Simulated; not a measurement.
# Mg2Si2Ce, r2SCAN: a self-consistent calculation at fixed positions

Program: an electronic-structure code (development build), plane waves with its own PAW datasets. The cell is strained, with displaced atoms. It was generated, and needn't be a real material.

## Input

Lengths are in Å, energies in eV and positions fractional. Keys for the starting density, mixing and convergence are left out.

```yaml
crystal:
  lattice:
    - [4.387213, 0.015828, -0.009508]
    - [0.015828, 4.374712, -0.000707]
    - [-0.012898, -0.000959, 5.949504]
  atoms:
    - { symbol: Mg, position: [0.005059, 0.521181, 0.496071] }
    - { symbol: Mg, position: [0.490928, 0.974516, 0.490867] }
    - { symbol: Si, position: [0.493999, 0.524259, 0.235859] }
    - { symbol: Si, position: [0.511428, 0.47869, 0.762691] }
    - { symbol: Ce, position: [0.994937, 0.01321, 0.990938] }
kpoints:
  mp_grid: { grid: [4, 4, 3], shift: [0.5, 0.0, 0.0] }
magnetization:
  spin_polarized: false
scf:
  occupations: { method: gaussian, width: 0.2314 }
  lower_state_search: standard
hamiltonian:
  pseudopotentials: { kind: paw }
  xc: r2scan
basis:
  ecutwfc: 500
```

## Result

- Free energy: -11722.0056 eV per cell, -2344.4011 eV per atom (its zero depends on the PAW datasets)
- Energy extrapolated to zero smearing: -11721.9193 eV per cell
- Valence electrons: 40
- k-points at the start of the run: 24
- Spin: not polarised

Electrons near each atom are the smooth valence density's integral over a sphere (radii in Å: Mg 1.40, Si 1.40, Ce 1.40). The spheres may overlap, only waves up to 11 Å⁻¹ are summed, and the values aren't ionic charges.

| Atom | Electrons |
|---|---|
| Mg 1 | 9.04 |
| Mg 2 | 9.07 |
| Si 3 | 3.23 |
| Si 4 | 3.20 |
| Ce 5 | 9.18 |

Long-wave Fourier components of the smooth valence density, as its integral over the cell times exp(-iG·r), in electrons:

| h k l | d, Å | Re | Im |
|---|---|---|---|
| 0 0 1 | 5.949 | -8.25 | -0.21 |
| 1 0 0 | 4.387 | 2.75 | -0.42 |
| 0 1 0 | 4.375 | 2.74 | 1.85 |
| 1 0 -1 | 3.538 | 5.68 | 0.28 |
| 0 1 -1 | 3.525 | 4.85 | -2.79 |
| 0 1 1 | 3.524 | 6.09 | -2.63 |
| 1 0 1 | 3.524 | 5.18 | 1.45 |
| 1 1 0 | 3.109 | -7.04 | -0.69 |
| 1 -1 0 | 3.087 | -7.37 | 0.56 |
| 0 0 2 | 2.975 | 16.2 | 1.66 |
| 1 1 -1 | 2.759 | 17.5 | -0.61 |
| 1 1 1 | 2.752 | 17.1 | 0.93 |
| 1 -1 -1 | 2.743 | 17.1 | -0.36 |
| 1 -1 1 | 2.737 | 17.6 | 1.16 |

This state isn't known to be the ground state.
